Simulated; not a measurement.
# ScCo, PBE: a self-consistent calculation at fixed positions

Program: an electronic-structure code (development build), plane waves with its own PAW datasets. The cell is a known structure type with other elements put in, then strained and with its atoms displaced. It was generated, and needn't be a real material.

## Input

Lengths are in Å, energies in eV and positions fractional. Keys for the starting density, mixing and convergence are left out.

```yaml
crystal:
  lattice:
    - [3.201345, 0.013142, 0.013843]
    - [0.013142, 3.070337, 0.047208]
    - [0.013843, 0.047208, 3.244973]
  atoms:
    - { symbol: Sc, position: [0.468036, 0.462982, 0.49015] }
    - { symbol: Co, position: [0.019877, 0.998233, 0.016066] }
kpoints:
  mp_grid: { grid: [6, 6, 6], shift: [0.5, 0.0, 0.0] }
magnetization:
  spin_polarized: false
scf:
  occupations: { method: fermi_dirac }
  lower_state_search: "off"
hamiltonian:
  pseudopotentials: { kind: paw }
  xc: pbe
basis:
  ecutwfc: 420
```

## Result

- Free energy: -7262.5474 eV per cell, -3631.2737 eV per atom (its zero depends on the PAW datasets)
- Energy extrapolated to zero smearing: -7262.5256 eV per cell
- Valence electrons: 28
- k-points at the start of the run: 108
- Spin: not polarised

Electrons near each atom are the smooth valence density's integral over a sphere (radii in Å: Sc 1.40, Co 1.39). The spheres may overlap, only waves up to 11 Å⁻¹ are summed, and the values aren't ionic charges.

| Atom | Electrons |
|---|---|
| Sc 1 | 9.73 |
| Co 2 | 16.63 |

Long-wave Fourier components of the smooth valence density, as its integral over the cell times exp(-iG·r), in electrons:

| h k l | d, Å | Re | Im |
|---|---|---|---|
| 0 0 1 | 3.244 | 6.32 | -1.76 |
| 1 0 0 | 3.201 | 6.40 | -2.99 |
| 0 1 0 | 3.069 | 6.49 | -1.36 |
| 1 0 1 | 2.288 | 15.0 | -1.14 |
| 1 0 -1 | 2.269 | 15.3 | 0.40 |
| 0 1 1 | 2.263 | 15.1 | 0.43 |
| 1 1 0 | 2.225 | 14.6 | 0.76 |
| 1 -1 0 | 2.206 | 14.9 | -1.56 |
| 0 1 -1 | 2.197 | 14.8 | 1.93 |
| 1 1 1 | 1.859 | 5.45 | -3.64 |
| 1 -1 -1 | 1.838 | 5.21 | 0.03 |
| 1 1 -1 | 1.812 | 5.40 | -1.39 |
| 1 -1 1 | 1.811 | 4.92 | -2.14 |
| 0 0 2 | 1.622 | 10.4 | -1.21 |

This state isn't known to be the ground state.
